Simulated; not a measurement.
# O6Sr2CuAu, a composed functional +U: a self-consistent calculation at fixed positions

Program: an electronic-structure code (development build), plane waves with its own PAW datasets. The cell is a crystal's, with a point defect. It was generated, and needn't be a real material.

## Input

Lengths are in Å, energies in eV and positions fractional. Keys for the starting density, mixing and convergence are left out.

```yaml
crystal:
  lattice:
    - [-0.111765, 5.155199, -0.099045]
    - [5.353063, -0.111765, -0.159616]
    - [2.745067, 2.598921, -4.104922]
  atoms:
    - { symbol: O, position: [0.230679, 0.310313, 0.980401] }
    - { symbol: O, position: [0.308822, 0.795742, 0.988367] }
    - { symbol: O, position: [0.807302, 0.707766, 0.998111] }
    - { symbol: O, position: [0.700546, 0.210837, 0.994417] }
    - { symbol: O, position: [0.290548, 0.272345, 0.448525] }
    - { symbol: O, position: [0.714266, 0.729882, 0.545321] }
    - { symbol: Sr, position: [0.752931, 0.260379, 0.492086] }
    - { symbol: Sr, position: [0.257049, 0.764632, 0.494119] }
    - { symbol: Cu, position: [0.002159, 0.012189, 0.995218] }
    - { symbol: Au, position: [0.493063, 0.514411, 0.990598] }
kpoints:
  mp_grid: { grid: [4, 4, 5], shift: [0.0, 0.0, 0.5] }
magnetization:
  spin_polarized: false
scf:
  occupations: { method: cold, width: 0.2004 }
  lower_state_search: "off"
hamiltonian:
  pseudopotentials: { kind: paw }
  xc: { exchange: r2scan, correlation: pbe }
  hubbard:
    projectors: all-electron-ortho-atomic
    sites: [{ species: Cu, l: d, u_eff: 4.0 }]
total_charge: -2
basis:
  ecutwfc: 500
```

## Result

- Free energy: -30282.6518 eV per cell, -3028.2652 eV per atom (its zero depends on the PAW datasets)
- Energy extrapolated to zero smearing: -30282.6518 eV per cell
- Valence electrons: 96
- k-points at the start of the run: 42
- Spin: not polarised

Electrons near each atom are the smooth valence density's integral over a sphere (radii in Å: O 0.95, Sr 1.40, Cu 1.40, Au 1.40). The spheres may overlap, only waves up to 11 Å⁻¹ are summed, and the values aren't ionic charges.

| Atom | Electrons |
|---|---|
| O 1 | 6.06 |
| O 2 | 5.97 |
| O 3 | 5.93 |
| O 4 | 5.88 |
| O 5 | 5.94 |
| O 6 | 5.99 |
| Sr 7 | 8.28 |
| Sr 8 | 8.29 |
| Cu 9 | 19.73 |
| Au 10 | 20.36 |

Eigenvalues of the Hubbard occupation matrices (for one spin):

- Cu 9 3d: 0.91 0.96 0.99 1.00 1.00

Long-wave Fourier components of the smooth valence density, as its integral over the cell times exp(-iG·r), in electrons:

| h k l | d, Å | Re | Im |
|---|---|---|---|
| 0 1 1 | 4.565 | -0.45 | -0.26 |
| 1 0 1 | 4.401 | 1.38 | -1.40 |
| 0 1 0 | 4.309 | 0.25 | 0.17 |
| 1 0 0 | 4.241 | -1.61 | -0.96 |
| 0 0 1 | 3.968 | 28.6 | 1.84 |
| 1 -1 0 | 3.792 | 26.1 | 1.70 |
| 1 1 1 | 3.627 | 25.9 | 1.07 |
| 1 1 2 | 2.777 | 23.3 | 0.75 |
| 1 -1 -1 | 2.761 | 23.9 | 1.08 |
| 1 -1 1 | 2.722 | 22.3 | 3.59 |
| 0 2 1 | 2.671 | 26.1 | -3.60 |
| 1 1 0 | 2.587 | 22.0 | -1.27 |
| 2 0 1 | 2.574 | 25.7 | 2.47 |
| 0 1 2 | 2.431 | 7.70 | -0.32 |

This state isn't known to be the ground state.
